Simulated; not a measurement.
# Co4Rh4Se4, PBE with spin-orbit coupling: a self-consistent calculation at fixed positions

Program: an electronic-structure code (development build), plane waves with its own PAW datasets. The cell is a known structure type with other elements put in, at an estimated volume. It was generated, and needn't be a real material.

## Input

Lengths are in Å, energies in eV and positions fractional. Keys for the starting density, mixing and convergence are left out.

```yaml
crystal:
  lattice:
    - [6.181553, 0.0, 0.0]
    - [0.0, 3.912825, 0.0]
    - [0.0, 0.0, 7.34203]
  atoms:
    - { symbol: Co, position: [0.86, 0.25, 0.06] }
    - { symbol: Co, position: [0.64, 0.75, 0.56] }
    - { symbol: Co, position: [0.36, 0.25, 0.44] }
    - { symbol: Co, position: [0.14, 0.75, 0.94] }
    - { symbol: Rh, position: [0.97, 0.25, 0.677] }
    - { symbol: Rh, position: [0.53, 0.75, 0.177] }
    - { symbol: Rh, position: [0.47, 0.25, 0.823] }
    - { symbol: Rh, position: [0.03, 0.75, 0.323] }
    - { symbol: Se, position: [0.247, 0.25, 0.121] }
    - { symbol: Se, position: [0.253, 0.75, 0.621] }
    - { symbol: Se, position: [0.747, 0.25, 0.379] }
    - { symbol: Se, position: [0.753, 0.75, 0.879] }
kpoints:
  mp_grid: { grid: [3, 5, 3], shift: [0.5, 0.5, 0.5] }
magnetization:
  noncollinear: true
  spin_orbit: true
scf:
  occupations: { method: fermi_dirac }
hamiltonian:
  pseudopotentials: { kind: paw_fr }
  xc: pbe
basis:
  ecutwfc: 420
```

## Result

- Free energy: -68000.3350 eV per cell, -5666.6946 eV per atom (its zero depends on the PAW datasets)
- Energy extrapolated to zero smearing: -68000.0894 eV per cell
- Valence electrons: 200
- k-points at the start of the run: 12
- Spin: spinor wavefunctions, with every site's spin moment under 0.01 μB

Electrons near each atom are the smooth valence density's integral over a sphere (radii in Å: Co 1.39, Rh 1.40, Se 1.40). The spheres may overlap, only waves up to 11 Å⁻¹ are summed, and the values aren't ionic charges.

| Atom | Electrons |
|---|---|
| Co 1 | 16.74 |
| Co 2 | 16.74 |
| Co 3 | 16.74 |
| Co 4 | 16.74 |
| Rh 5 | 16.14 |
| Rh 6 | 16.14 |
| Rh 7 | 16.14 |
| Rh 8 | 16.14 |
| Se 9 | 15.27 |
| Se 10 | 15.27 |
| Se 11 | 15.27 |
| Se 12 | 15.27 |

Long-wave Fourier components of the smooth valence density, as its integral over the cell times exp(-iG·r), in electrons:

| h k l | d, Å | Re | Im |
|---|---|---|---|
| 1 0 1 | 4.729 | 11.8 | 0.00 |
| 1 0 -1 | 4.729 | 11.8 | 0.00 |
| 0 0 2 | 3.671 | 12.6 | 0.00 |
| 0 1 1 | 3.453 | -9.38 | 0.00 |
| 0 1 -1 | 3.453 | 9.38 | 0.00 |
| 1 0 2 | 3.156 | -10.5 | 0.00 |
| 1 0 -2 | 3.156 | 10.5 | 0.00 |
| 2 0 0 | 3.091 | -12.6 | 0.00 |
| 1 1 1 | 3.015 | 1.27 | 0.00 |
| 1 1 -1 | 3.015 | 1.27 | 0.00 |
| 1 -1 1 | 3.015 | -1.27 | 0.00 |
| 1 -1 -1 | 3.015 | -1.27 | 0.00 |
| 2 0 1 | 2.849 | 3.13 | 0.00 |
| 2 0 -1 | 2.849 | -3.13 | 0.00 |

A later search on this cell and these settings reached a state 3.2 meV per atom lower, so the state above isn't the ground state.
